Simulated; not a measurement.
# NdSe2Cs, PBE +U with spin-orbit coupling: a self-consistent calculation at fixed positions

Program: an electronic-structure code (development build), plane waves with its own PAW datasets. The cell is a known structure type with other elements put in, at an estimated volume. It was generated, and needn't be a real material.

## Input

Lengths are in Å, energies in eV and positions fractional. Keys for the starting density, mixing and convergence are left out.

```yaml
crystal:
  lattice:
    - [2.188772, 3.791064, 0.0]
    - [-2.188772, 3.791064, 0.0]
    - [-2.188772, 1.263685, 7.965304]
  atoms:
    - { symbol: Nd, position: [0.5, 0.0, 0.5], spin: 3, spin_axis: [-0.07225, 0.99323, 0.09098] }
    - { symbol: Se, position: [0.2327, 0.5346, 0.6981] }
    - { symbol: Se, position: [0.7673, 0.4654, 0.3019] }
    - { symbol: Cs, position: [0.0, 0.0, 0.0] }
kpoints:
  mp_grid: { grid: [5, 5, 3], shift: [0.0, 0.5, 0.5] }
magnetization:
  noncollinear: true
  spin_orbit: true
scf:
  occupations: { method: cold, width: 0.0135 }
hamiltonian:
  pseudopotentials: { kind: paw_fr }
  xc: pbe
  hubbard:
    projectors: all-electron-ortho-atomic
    sites: [{ species: Nd, l: f, u_eff: 7.16 }]
basis:
  ecutwfc: 420
```

## Result

- Free energy: -23957.8311 eV per cell, -5989.4578 eV per atom (its zero depends on the PAW datasets)
- Energy extrapolated to zero smearing: -23957.8311 eV per cell
- Valence electrons: 55
- k-points at the start of the run: 38
- Spin: spinor wavefunctions
- Total spin moment of the cell: about (-0.2, 2.9, 0.2) μB

Electrons near each atom are the smooth valence density's integral over a sphere (radii in Å: Nd 1.40, Se 1.40, Cs 1.40). The spheres may overlap, only waves up to 11 Å⁻¹ are summed, and the values aren't ionic charges. The spin moments are the program's own, under a smooth weight round each atom that overlaps its neighbours', so an atom can show some of a neighbour's spin and they needn't add up to the total.

| Atom | Electrons | Spin moment (x, y, z), μB |
|---|---|---|
| Nd 1 | 11.35 | -0.23, 2.68, 0.20 |
| Se 2 | 15.10 | 0.00, -0.02, 0.00 |
| Se 3 | 15.10 | 0.00, -0.02, 0.00 |
| Cs 4 | 6.74 | 0.00, 0.00, 0.00 |

Eigenvalues of the Hubbard occupation matrices (spin and orbital together):

- Nd 1 4f: 0.00 0.00 0.00 0.00 0.00 0.01 0.01 0.01 0.01 0.01 0.02 1.00 1.00 1.00

Long-wave Fourier components of the smooth valence density, as its integral over the cell times exp(-iG·r), in electrons:

| h k l | d, Å | Re | Im |
|---|---|---|---|
| 0 0 1 | 7.965 | -14.4 | 0.00 |
| 0 0 2 | 3.983 | -7.09 | 0.00 |
| 1 1 0 | 3.744 | -1.09 | 0.00 |
| 0 1 1 | 3.744 | -1.09 | 0.00 |
| 1 0 0 | 3.744 | -1.09 | 0.00 |
| 0 1 0 | 3.614 | -11.8 | 0.00 |
| 1 0 -1 | 3.614 | -11.8 | 0.00 |
| 1 1 1 | 3.614 | -11.8 | 0.00 |
| 1 1 -1 | 3.201 | 31.1 | 0.00 |
| 0 1 2 | 3.201 | 31.1 | 0.00 |
| 1 0 1 | 3.201 | 31.1 | 0.00 |
| 0 1 -1 | 2.970 | 7.77 | 0.00 |
| 1 0 -2 | 2.970 | 7.77 | 0.00 |
| 1 1 2 | 2.970 | 7.77 | 0.00 |

This state isn't known to be the ground state. An open f shell has many self-consistent states, and a run often ends in a higher one.
